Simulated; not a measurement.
# Cu3Se3, PBE0: a self-consistent calculation at fixed positions

Program: an electronic-structure code (development build), plane waves with its own PAW datasets. The cell is a known structure type with other elements put in, at an estimated volume. It was generated, and needn't be a real material.

## Input

Lengths are in Å, energies in eV and positions fractional. Keys for the starting density, mixing and convergence are left out.

```yaml
crystal:
  lattice:
    - [3.90368497, 0.0, 0.0]
    - [-1.95184249, 3.38069423, 0.0]
    - [0.0, 0.0, 8.95220038]
  atoms:
    - { symbol: Cu, position: [0.3333, 0.0, 0.3333], spin: 1.0 }
    - { symbol: Cu, position: [0.0, 0.3333, 0.66663], spin: -1.0 }
    - { symbol: Cu, position: [0.6667, 0.6667, 0.99997], spin: 1.0 }
    - { symbol: Se, position: [0.21, 0.0, 0.8333] }
    - { symbol: Se, position: [0.0, 0.21, 0.16663] }
    - { symbol: Se, position: [0.79, 0.79, 0.49997] }
kpoints:
  mp_grid: { grid: [5, 5, 2], shift: [0, 0, 0] }
magnetization:
  spin_polarized: true
scf:
  occupations: { method: fermi_dirac }
hamiltonian:
  pseudopotentials: { kind: paw }
  xc: pbe0
basis:
  ecutwfc: 420
```

## Result

- Free energy: -36283.8353 eV per cell, -6047.3059 eV per atom (its zero depends on the PAW datasets)
- Energy extrapolated to zero smearing: -36283.8261 eV per cell
- Valence electrons: 105
- k-points at the start of the run: 18
- Spin: collinear
- Total spin moment of the cell: about -0.1 μB

Electrons near each atom are the smooth valence density's integral over a sphere (radii in Å: Cu 1.40, Se 1.40). The spheres may overlap, only waves up to 11 Å⁻¹ are summed, and the values aren't ionic charges. The spin moments are the program's own, from other spheres that don't overlap.

| Atom | Electrons | Spin moment, μB |
|---|---|---|
| Cu 1 | 18.43 | 0.00 |
| Cu 2 | 18.43 | -0.03 |
| Cu 3 | 18.43 | 0.00 |
| Se 4 | 14.94 | -0.01 |
| Se 5 | 14.95 | 0.01 |
| Se 6 | 14.95 | -0.01 |

Long-wave Fourier components of the smooth valence density, as its integral over the cell times exp(-iG·r), in electrons:

| h k l | d, Å | Re | Im |
|---|---|---|---|
| 0 1 0 | 3.381 | 17.5 | 0.00 |
| 1 -1 0 | 3.381 | 17.5 | 0.00 |
| 1 0 0 | 3.381 | 17.5 | 0.00 |
| 0 1 1 | 3.163 | -5.14 | -8.91 |
| 0 1 -1 | 3.163 | -8.76 | 15.2 |
| 1 -1 1 | 3.163 | 10.3 | 0.00 |
| 1 -1 -1 | 3.163 | 17.5 | 0.00 |
| 1 0 1 | 3.163 | -8.77 | 15.2 |
| 1 0 -1 | 3.163 | -5.14 | -8.90 |
| 0 0 3 | 2.984 | 11.0 | 0.01 |
| 0 1 2 | 2.698 | -33.0 | 57.1 |
| 0 1 -2 | 2.698 | 4.70 | 8.14 |
| 1 -1 2 | 2.698 | 66.0 | 0.03 |
| 1 -1 -2 | 2.698 | -9.39 | 0.01 |

This state isn't known to be the ground state.
